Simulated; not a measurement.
# VGa7N8, r2SCAN: a self-consistent calculation at fixed positions

Program: an electronic-structure code (development build), plane waves with its own PAW datasets. The cell is a crystal's, with a point defect. It was generated, and needn't be a real material.

## Input

Lengths are in Å, energies in eV and positions fractional. Keys for the starting density, mixing and convergence are left out.

```yaml
crystal:
  lattice:
    - [0.0, 4.53272209, 4.53272209]
    - [4.53272209, 0.0, 4.53272209]
    - [4.53272209, 4.53272209, 0.0]
  atoms:
    - { symbol: V, position: [0.0, 0.0, 0.0], spin: 3.0 }
    - { symbol: Ga, position: [0.0, 0.0, 0.5] }
    - { symbol: Ga, position: [0.0, 0.5, 0.0] }
    - { symbol: Ga, position: [0.0, 0.5, 0.5] }
    - { symbol: Ga, position: [0.5, 0.0, 0.0] }
    - { symbol: Ga, position: [0.5, 0.0, 0.5] }
    - { symbol: Ga, position: [0.5, 0.5, 0.0] }
    - { symbol: Ga, position: [0.5, 0.5, 0.5] }
    - { symbol: "N", position: [0.125, 0.125, 0.125] }
    - { symbol: "N", position: [0.125, 0.125, 0.625] }
    - { symbol: "N", position: [0.125, 0.625, 0.125] }
    - { symbol: "N", position: [0.125, 0.625, 0.625] }
    - { symbol: "N", position: [0.625, 0.125, 0.125] }
    - { symbol: "N", position: [0.625, 0.125, 0.625] }
    - { symbol: "N", position: [0.625, 0.625, 0.125] }
    - { symbol: "N", position: [0.625, 0.625, 0.625] }
kpoints:
  mp_grid: { grid: [4, 4, 4], shift: [0.0, 0.0, 0.0] }
magnetization:
  spin_polarized: true
scf:
  occupations: { method: fermi_dirac, width: 0.0403 }
hamiltonian:
  pseudopotentials: { kind: paw }
  xc: r2scan
basis:
  ecutwfc: 500
total_charge: -1
```

## Result

- Free energy: -32525.0133 eV per cell, -2032.8133 eV per atom (its zero depends on the PAW datasets)
- Energy extrapolated to zero smearing: -32525.0010 eV per cell
- Valence electrons: 145
- k-points at the start of the run: 8
- Spin: collinear
- Total spin moment of the cell: about 2.4 μB

Electrons near each atom are the smooth valence density's integral over a sphere (radii in Å: V 1.40, Ga 1.40, N 1.02). The spheres may overlap, only waves up to 11 Å⁻¹ are summed, and the values aren't ionic charges. The spin moments are the program's own, from other spheres that don't overlap.

| Atom | Electrons | Spin moment, μB |
|---|---|---|
| V 1 | 13.00 | 1.61 |
| Ga 2 | 12.92 | 0.01 |
| Ga 3 | 12.92 | 0.01 |
| Ga 4 | 12.92 | 0.01 |
| Ga 5 | 12.92 | 0.01 |
| Ga 6 | 12.92 | 0.01 |
| Ga 7 | 12.92 | 0.01 |
| Ga 8 | 12.94 | 0.00 |
| N 9 | 5.05 | -0.01 |
| N 10 | 5.05 | -0.01 |
| N 11 | 5.05 | -0.01 |
| N 12 | 5.04 | 0.00 |
| N 13 | 5.05 | -0.01 |
| N 14 | 5.04 | 0.00 |
| N 15 | 5.04 | 0.00 |
| N 16 | 5.04 | 0.00 |

Long-wave Fourier components of the smooth valence density, as its integral over the cell times exp(-iG·r), in electrons:

| h k l | d, Å | Re | Im |
|---|---|---|---|
| 0 0 1 | 5.234 | -0.21 | -0.04 |
| 0 1 0 | 5.234 | -0.21 | -0.04 |
| 1 0 0 | 5.234 | -0.21 | -0.04 |
| 1 1 1 | 5.234 | -0.21 | 0.04 |
| 0 1 1 | 4.533 | -0.33 | 0.00 |
| 1 0 1 | 4.533 | -0.33 | 0.00 |
| 1 1 0 | 4.533 | -0.33 | 0.00 |
| 0 1 -1 | 3.205 | -0.56 | 0.00 |
| 1 0 -1 | 3.205 | -0.56 | 0.00 |
| 1 1 2 | 3.205 | -0.56 | 0.00 |
| 1 2 1 | 3.205 | -0.56 | 0.00 |
| 1 -1 0 | 3.205 | -0.56 | 0.00 |
| 2 1 1 | 3.205 | -0.56 | 0.00 |
| 0 1 2 | 2.733 | -0.75 | 0.01 |

This state isn't known to be the ground state.
